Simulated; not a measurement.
# Rb2Eu2Cr2O8, r2SCAN: a self-consistent calculation at fixed positions

Program: an electronic-structure code (development build), plane waves with its own PAW datasets. The cell is a known structure type with other elements put in, at an estimated volume. It was generated, and needn't be a real material.

## Input

Lengths are in Å, energies in eV and positions fractional. Keys for the starting density, mixing and convergence are left out.

```yaml
crystal:
  lattice:
    - [5.859264, 0.0, 0.0]
    - [-2.929632, 5.074276, 0.0]
    - [0.0, 0.0, 9.897975]
  atoms:
    - { symbol: Rb, position: [0.0, 0.0, 0.0] }
    - { symbol: Rb, position: [0.0, 0.0, 0.5] }
    - { symbol: Eu, position: [0.3333, 0.6667, 0.184] }
    - { symbol: Eu, position: [0.6667, 0.3333, 0.684] }
    - { symbol: Cr, position: [0.3333, 0.6667, 0.794] }
    - { symbol: Cr, position: [0.6667, 0.3333, 0.294] }
    - { symbol: O, position: [0.3333, 0.6667, 0.9721] }
    - { symbol: O, position: [0.6667, 0.3333, 0.4721] }
    - { symbol: O, position: [0.3922, 0.3537, 0.2372] }
    - { symbol: O, position: [0.6463, 0.0385, 0.2372] }
    - { symbol: O, position: [0.9615, 0.6078, 0.2372] }
    - { symbol: O, position: [0.3537, 0.3922, 0.7372] }
    - { symbol: O, position: [0.0385, 0.6463, 0.7372] }
    - { symbol: O, position: [0.6078, 0.9615, 0.7372] }
kpoints:
  mp_grid: { grid: [4, 4, 2], shift: [0.0, 0.0, 0.5] }
magnetization:
  spin_polarized: false
scf:
  occupations: { method: fermi_dirac, width: 0.0174 }
  lower_state_search: standard
hamiltonian:
  pseudopotentials: { kind: paw }
  xc: r2scan
basis:
  ecutwfc: 500
```

## Result

- Free energy: -35426.7546 eV per cell, -2530.4825 eV per atom (its zero depends on the PAW datasets)
- Energy extrapolated to zero smearing: -35426.7428 eV per cell
- Valence electrons: 128
- k-points at the start of the run: 10
- Spin: not polarised

Electrons near each atom are the smooth valence density's integral over a sphere (radii in Å: Rb 1.40, Eu 1.40, Cr 1.40, O 0.95). The spheres may overlap, only waves up to 11 Å⁻¹ are summed, and the values aren't ionic charges.

| Atom | Electrons |
|---|---|
| Rb 1 | 7.44 |
| Rb 2 | 7.44 |
| Eu 3 | 15.21 |
| Eu 4 | 15.21 |
| Cr 5 | 15.28 |
| Cr 6 | 15.28 |
| O 7 | 5.74 |
| O 8 | 5.74 |
| O 9 | 5.75 |
| O 10 | 5.75 |
| O 11 | 5.75 |
| O 12 | 5.75 |
| O 13 | 5.75 |
| O 14 | 5.75 |

Long-wave Fourier components of the smooth valence density, as its integral over the cell times exp(-iG·r), in electrons:

| h k l | d, Å | Re | Im |
|---|---|---|---|
| 0 1 0 | 5.074 | -22.2 | 0.01 |
| 1 0 0 | 5.074 | -22.2 | 0.01 |
| 1 -1 0 | 5.074 | -22.2 | 0.00 |
| 0 0 2 | 4.949 | -47.3 | -8.90 |
| 1 0 1 | 4.516 | 4.72 | -23.1 |
| 1 0 -1 | 4.516 | -4.73 | -23.2 |
| 0 1 1 | 4.516 | -4.72 | 23.1 |
| 0 1 -1 | 4.516 | 4.73 | 23.2 |
| 1 -1 1 | 4.516 | -4.72 | 23.1 |
| 1 -1 -1 | 4.516 | 4.72 | 23.1 |
| 0 1 2 | 3.543 | 25.4 | 1.77 |
| 0 1 -2 | 3.543 | 25.4 | -1.79 |
| 1 0 2 | 3.543 | 25.4 | 1.77 |
| 1 0 -2 | 3.543 | 25.4 | -1.79 |

This state isn't known to be the ground state.
